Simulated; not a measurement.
# Al4C3, PBE: a self-consistent calculation at fixed positions

Program: an electronic-structure code (development build), plane waves with its own PAW datasets. The cell is strained, with displaced atoms. It was generated, and needn't be a real material.

## Input

Lengths are in Å, energies in eV and positions fractional. Keys for the starting density, mixing and convergence are left out.

```yaml
crystal:
  lattice:
    - [-0.063502, -1.767166, 2.957012]
    - [0.5635, -1.562767, -2.930307]
    - [8.466691, 0.382831, 0.038028]
  atoms:
    - { symbol: Al, position: [0.29848, 0.603893, 0.106523] }
    - { symbol: C, position: [0.227063, 0.478134, 0.339615] }
    - { symbol: Al, position: [0.853156, 0.722064, 0.387313] }
    - { symbol: Al, position: [0.717631, 0.404813, 0.882894] }
    - { symbol: C, position: [0.796059, 0.566952, 0.647434] }
    - { symbol: C, position: [0.988488, 0.986085, 0.989272] }
    - { symbol: Al, position: [0.149246, 0.296247, 0.61332] }
kpoints:
  mp_grid: { grid: [6, 6, 2], shift: [0.5, 0.5, 0.5] }
magnetization:
  spin_polarized: false
scf:
  occupations: { method: fermi_dirac, width: 0.0394 }
  lower_state_search: "off"
hamiltonian:
  pseudopotentials: { kind: paw }
  xc: pbe
basis:
  ecutwfc: 420
```

## Result

- Free energy: -2902.8212 eV per cell, -414.6887 eV per atom (its zero depends on the PAW datasets)
- Energy extrapolated to zero smearing: -2902.8212 eV per cell
- Valence electrons: 24
- k-points at the start of the run: 36
- Spin: not polarised

Electrons near each atom are the smooth valence density's integral over a sphere (radii in Å: Al 1.40, C 1.06). The spheres may overlap, only waves up to 11 Å⁻¹ are summed, and the values aren't ionic charges.

| Atom | Electrons |
|---|---|
| Al 1 | 2.57 |
| C 2 | 4.03 |
| Al 3 | 2.90 |
| Al 4 | 2.67 |
| C 5 | 4.07 |
| C 6 | 3.86 |
| Al 7 | 2.90 |

Long-wave Fourier components of the smooth valence density, as its integral over the cell times exp(-iG·r), in electrons:

| h k l | d, Å | Re | Im |
|---|---|---|---|
| 0 0 1 | 8.382 | -0.63 | 0.19 |
| 0 0 2 | 4.191 | 1.49 | 0.28 |
| 1 0 0 | 2.958 | 3.92 | 0.13 |
| 1 -1 0 | 2.944 | 3.02 | 0.01 |
| 1 -1 -1 | 2.875 | -2.49 | -0.27 |
| 0 1 0 | 2.864 | -3.09 | 0.92 |
| 0 1 1 | 2.837 | 4.27 | 0.17 |
| 1 0 1 | 2.826 | -2.65 | 0.50 |
| 0 0 3 | 2.794 | 6.92 | 1.01 |
| 1 0 -1 | 2.754 | 5.15 | -0.37 |
| 1 -1 1 | 2.690 | 5.37 | 0.49 |
| 0 1 -1 | 2.599 | 4.66 | -0.49 |
| 0 1 2 | 2.540 | 4.12 | 0.34 |
| 1 -1 -2 | 2.539 | 5.14 | -0.33 |

This state isn't known to be the ground state.
